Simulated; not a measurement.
# Ge3Hg3Sc3, r2SCAN: a self-consistent calculation at fixed positions

Program: an electronic-structure code (development build), plane waves with its own PAW datasets. The cell is a known structure type with other elements put in, at an estimated volume. It was generated, and needn't be a real material.

## Input

Lengths are in Å, energies in eV and positions fractional. Keys for the starting density, mixing and convergence are left out.

```yaml
crystal:
  lattice:
    - [2.431765, 4.211936, 0.0]
    - [-2.431765, 4.211936, 0.0]
    - [0.0, 0.0, 10.648373]
  atoms:
    - { symbol: Ge, position: [0.0, 0.0, 0.0] }
    - { symbol: Hg, position: [0.0, 0.0, 0.29483] }
    - { symbol: Hg, position: [0.0, 0.0, 0.70517] }
    - { symbol: Sc, position: [0.3333, 0.3334, 0.5] }
    - { symbol: Hg, position: [0.6667, 0.6666, 0.0] }
    - { symbol: Sc, position: [0.3333, 0.3334, 0.16] }
    - { symbol: Sc, position: [0.3334, 0.3333, 0.84] }
    - { symbol: Ge, position: [0.6667, 0.6666, 0.36328] }
    - { symbol: Ge, position: [0.6666, 0.6667, 0.63672] }
kpoints:
  mp_grid: { grid: [4, 4, 2], shift: [0.0, 0.0, 0.0] }
magnetization:
  spin_polarized: false
scf:
  occupations: { method: fermi_dirac }
  lower_state_search: "off"
hamiltonian:
  pseudopotentials: { kind: paw }
  xc: r2scan
basis:
  ecutwfc: 500
```

## Result

- Free energy: -60815.2579 eV per cell, -6757.2509 eV per atom (its zero depends on the PAW datasets)
- Energy extrapolated to zero smearing: -60815.1508 eV per cell
- Valence electrons: 135
- k-points at the start of the run: 20
- Spin: not polarised

Electrons near each atom are the smooth valence density's integral over a sphere (radii in Å: Ge 1.40, Hg 1.40, Sc 1.40). The spheres may overlap, only waves up to 11 Å⁻¹ are summed, and the values aren't ionic charges.

| Atom | Electrons |
|---|---|
| Ge 1 | 12.77 |
| Hg 2 | 18.58 |
| Hg 3 | 18.58 |
| Sc 4 | 9.25 |
| Hg 5 | 18.62 |
| Sc 6 | 9.24 |
| Sc 7 | 9.24 |
| Ge 8 | 12.72 |
| Ge 9 | 12.72 |

Long-wave Fourier components of the smooth valence density, as its integral over the cell times exp(-iG·r), in electrons:

| h k l | d, Å | Re | Im |
|---|---|---|---|
| 0 0 1 | 10.648 | 5.13 | 0.00 |
| 0 0 2 | 5.324 | -1.86 | 0.00 |
| 0 1 0 | 4.212 | 11.5 | 12.7 |
| 1 0 0 | 4.212 | 11.5 | 12.7 |
| 1 1 0 | 4.212 | 11.5 | -12.7 |
| 0 1 1 | 3.917 | 2.13 | 0.01 |
| 0 1 -1 | 3.917 | 2.13 | 0.00 |
| 1 0 1 | 3.917 | 2.14 | 0.00 |
| 1 0 -1 | 3.917 | 2.13 | 0.02 |
| 1 1 1 | 3.917 | 2.13 | -0.01 |
| 1 1 -1 | 3.917 | 2.13 | -0.01 |
| 0 0 3 | 3.550 | 42.8 | 0.00 |
| 0 1 2 | 3.303 | -18.4 | 8.19 |
| 0 1 -2 | 3.303 | -18.4 | 8.19 |

This state isn't known to be the ground state.
